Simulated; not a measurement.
# Cd2F2Se6, PBE: a self-consistent calculation at fixed positions

Program: an electronic-structure code (development build), plane waves with its own PAW datasets. The cell is a known structure type with other elements put in, at an estimated volume. It was generated, and needn't be a real material.

## Input

Lengths are in Å, energies in eV and positions fractional. Keys for the starting density, mixing and convergence are left out.

```yaml
crystal:
  lattice:
    - [3.157115, 5.468281, 0.0]
    - [-3.157115, 5.468281, 0.0]
    - [-3.157115, 1.822757, 6.590852]
  atoms:
    - { symbol: Cd, position: [0.3291, 0.3418, 0.9873] }
    - { symbol: Cd, position: [0.67128, 0.65744, 0.01394] }
    - { symbol: F, position: [0.0567, 0.8866, 0.17] }
    - { symbol: F, position: [0.9424, 0.1152, 0.8271] }
    - { symbol: Se, position: [0.7651, 0.1362, 0.2603] }
    - { symbol: Se, position: [0.0987, 0.5048, 0.2603] }
    - { symbol: Se, position: [0.3965, 0.8384, 0.2603] }
    - { symbol: Se, position: [0.2303, 0.8648, 0.7413] }
    - { symbol: Se, position: [0.9049, 0.489, 0.7413] }
    - { symbol: Se, position: [0.6061, 0.1636, 0.7413] }
kpoints:
  mp_grid: { grid: [4, 4, 3], shift: [0.0, 0.0, 0.5] }
magnetization:
  spin_polarized: false
scf:
  occupations: { method: fermi_dirac }
  lower_state_search: "off"
hamiltonian:
  pseudopotentials: { kind: paw }
  xc: pbe
basis:
  ecutwfc: 420
```

## Result

- Free energy: -50932.6220 eV per cell, -5093.2622 eV per atom (its zero depends on the PAW datasets)
- Energy extrapolated to zero smearing: -50932.4870 eV per cell
- Valence electrons: 150
- k-points at the start of the run: 26
- Spin: not polarised

Electrons near each atom are the smooth valence density's integral over a sphere (radii in Å: Cd 1.40, F 0.96, Se 1.40). The spheres may overlap, only waves up to 11 Å⁻¹ are summed, and the values aren't ionic charges.

| Atom | Electrons |
|---|---|
| Cd 1 | 18.74 |
| Cd 2 | 18.72 |
| F 3 | 6.65 |
| F 4 | 6.67 |
| Se 5 | 14.78 |
| Se 6 | 14.78 |
| Se 7 | 14.78 |
| Se 8 | 14.81 |
| Se 9 | 14.80 |
| Se 10 | 14.81 |

Long-wave Fourier components of the smooth valence density, as its integral over the cell times exp(-iG·r), in electrons:

| h k l | d, Å | Re | Im |
|---|---|---|---|
| 0 0 1 | 6.591 | 37.1 | -0.06 |
| 0 1 1 | 5.270 | -0.75 | 0.03 |
| 1 0 0 | 5.270 | -0.76 | 0.02 |
| 1 1 0 | 5.270 | -0.76 | -0.01 |
| 0 1 0 | 4.785 | -4.15 | -0.76 |
| 1 0 -1 | 4.785 | -4.16 | -0.77 |
| 1 1 1 | 4.785 | -4.16 | 0.77 |
| 1 1 -1 | 3.667 | -15.3 | -0.71 |
| 0 1 2 | 3.667 | -15.3 | 0.72 |
| 1 0 1 | 3.667 | -15.3 | 0.71 |
| 0 0 2 | 3.295 | -45.7 | 0.34 |
| 0 1 -1 | 3.204 | -23.1 | 0.00 |
| 1 0 -2 | 3.204 | -23.1 | -0.01 |
| 1 1 2 | 3.204 | -23.2 | 0.01 |

This state isn't known to be the ground state.
